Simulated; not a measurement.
# H2O6Ni2, r2SCAN: a self-consistent calculation at fixed positions

Program: an electronic-structure code (development build), plane waves with its own PAW datasets. The cell is a known structure type with other elements put in, at an estimated volume. It was generated, and needn't be a real material.

## Input

Lengths are in Å, energies in eV and positions fractional. Keys for the starting density, mixing and convergence are left out.

```yaml
crystal:
  lattice:
    - [2.2680033, 3.92829303, 0.0]
    - [-2.2680033, 3.92829303, 0.0]
    - [0.0, -2.61886202, 3.76726362]
  atoms:
    - { symbol: H, position: [0.0, 0.0, 0.0] }
    - { symbol: H, position: [0.5, 0.5, 0.5] }
    - { symbol: O, position: [0.4907, 0.4354, 0.8743] }
    - { symbol: O, position: [0.9482, 0.4907, 0.8743] }
    - { symbol: O, position: [0.4354, 0.9482, 0.8743] }
    - { symbol: O, position: [0.4482, 0.9354, 0.3743] }
    - { symbol: O, position: [0.9354, 0.9907, 0.3743] }
    - { symbol: O, position: [0.9907, 0.4482, 0.3743] }
    - { symbol: Ni, position: [0.2222, 0.2222, 0.6666] }
    - { symbol: Ni, position: [0.7222, 0.7222, 0.1666] }
kpoints:
  mp_grid: { grid: [5, 5, 5], shift: [0.0, 0.0, 0.0] }
magnetization:
  spin_polarized: false
scf:
  occupations: { method: cold, width: 0.0338 }
  lower_state_search: "off"
hamiltonian:
  pseudopotentials: { kind: paw }
  xc: r2scan
basis:
  ecutwfc: 500
```

## Result

- Free energy: -15106.6424 eV per cell, -1510.6642 eV per atom (its zero depends on the PAW datasets)
- Energy extrapolated to zero smearing: -15106.6430 eV per cell
- Valence electrons: 74
- k-points at the start of the run: 19
- Spin: not polarised

Electrons near each atom are the smooth valence density's integral over a sphere (radii in Å: H 0.66, O 0.95, Ni 1.38). The spheres may overlap, only waves up to 11 Å⁻¹ are summed, and the values aren't ionic charges.

| Atom | Electrons |
|---|---|
| H 1 | 0.35 |
| H 2 | 0.35 |
| O 3 | 5.95 |
| O 4 | 5.95 |
| O 5 | 5.95 |
| O 6 | 5.95 |
| O 7 | 5.95 |
| O 8 | 5.95 |
| Ni 9 | 23.22 |
| Ni 10 | 23.22 |

Long-wave Fourier components of the smooth valence density, as its integral over the cell times exp(-iG·r), in electrons:

| h k l | d, Å | Re | Im |
|---|---|---|---|
| 0 1 -1 | 3.225 | -31.9 | 14.9 |
| 1 0 -1 | 3.225 | -31.9 | 14.9 |
| 1 1 0 | 3.225 | -31.9 | -14.9 |
| 1 1 -2 | 2.294 | 14.0 | -8.96 |
| 0 1 1 | 2.294 | 14.0 | 8.96 |
| 1 0 1 | 2.294 | 14.0 | 8.96 |
| 1 2 -1 | 2.268 | 16.0 | 0.00 |
| 2 1 -1 | 2.268 | 16.0 | 0.00 |
| 1 -1 0 | 2.268 | 16.0 | 0.00 |
| 2 1 -2 | 1.943 | 2.87 | 2.84 |
| 1 2 0 | 1.943 | 2.87 | -2.84 |
| 1 2 -2 | 1.943 | -2.87 | -2.84 |
| 2 1 0 | 1.943 | -2.87 | 2.84 |
| 1 -1 1 | 1.943 | 2.87 | -2.84 |

This state isn't known to be the ground state.
